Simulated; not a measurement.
# LaF2, r2SCAN50: a self-consistent calculation at fixed positions

Program: an electronic-structure code (development build), plane waves with its own PAW datasets. The system is an isolated atom, molecule or cluster in a periodic box.

## Input

Lengths are in Å, energies in eV and positions fractional. Keys for the starting density, mixing and convergence are left out.

```yaml
crystal:
  lattice:
    - [12.361078, 0.0, 0.0]
    - [0.0, 12.361078, 0.0]
    - [0.0, 0.0, 12.361078]
  atoms:
    - { symbol: La, position: [0.5, 0.5, 0.5], spin: 0.3333 }
    - { symbol: F, position: [0.677781991, 0.5, 0.623332793], spin: 0.3333 }
    - { symbol: F, position: [0.322218009, 0.5, 0.623332793], spin: 0.3333 }
kpoints:
  mp_grid: { grid: [1, 1, 1], shift: [0, 0, 0] }
magnetization:
  spin_polarized: true
scf:
  occupations: { method: fermi_dirac }
hamiltonian:
  pseudopotentials: { kind: paw }
  xc: r2scan50
basis:
  ecutwfc: 500
```

## Result

- Free energy: -7881.3950 eV per cell, -2627.1317 eV per atom (its zero depends on the PAW datasets)
- Energy extrapolated to zero smearing: -7881.3950 eV per cell
- Valence electrons: 25
- k-points at the start of the run: 1
- Spin: collinear
- Total spin moment of the cell: about 1.0 μB

Electrons near each atom are the smooth valence density's integral over a sphere (radii in Å: La 1.40, F 0.96). The spheres may overlap, only waves up to 11 Å⁻¹ are summed, and the values aren't ionic charges. The spin moments are the program's own, from other spheres that don't overlap.

| Atom | Electrons | Spin moment, μB |
|---|---|---|
| La 1 | 7.95 | 0.29 |
| F 2 | 6.68 | -0.01 |
| F 3 | 6.68 | -0.01 |

Long-wave Fourier components of the smooth valence density, as its integral over the cell times exp(-iG·r), in electrons:

| h k l | d, Å | Re | Im |
|---|---|---|---|
| 0 0 1 | 12.361 | -19.9 | 10.6 |
| 0 1 0 | 12.361 | -24.1 | 0.00 |
| 1 0 0 | 12.361 | -15.7 | 0.00 |
| 0 1 1 | 8.741 | 19.1 | -10.4 |
| 0 1 -1 | 8.741 | 19.1 | 10.4 |
| 1 0 1 | 8.741 | 13.3 | -4.55 |
| 1 0 -1 | 8.741 | 13.3 | 4.55 |
| 1 1 0 | 8.741 | 15.0 | 0.00 |
| 1 -1 0 | 8.741 | 15.0 | 0.00 |
| 1 1 1 | 7.137 | -12.7 | 4.47 |
| 1 1 -1 | 7.137 | -12.7 | -4.47 |
| 1 -1 1 | 7.137 | -12.7 | 4.47 |
| 1 -1 -1 | 7.137 | -12.7 | -4.47 |
| 0 0 2 | 6.181 | 8.26 | -14.2 |

This state isn't known to be the ground state.
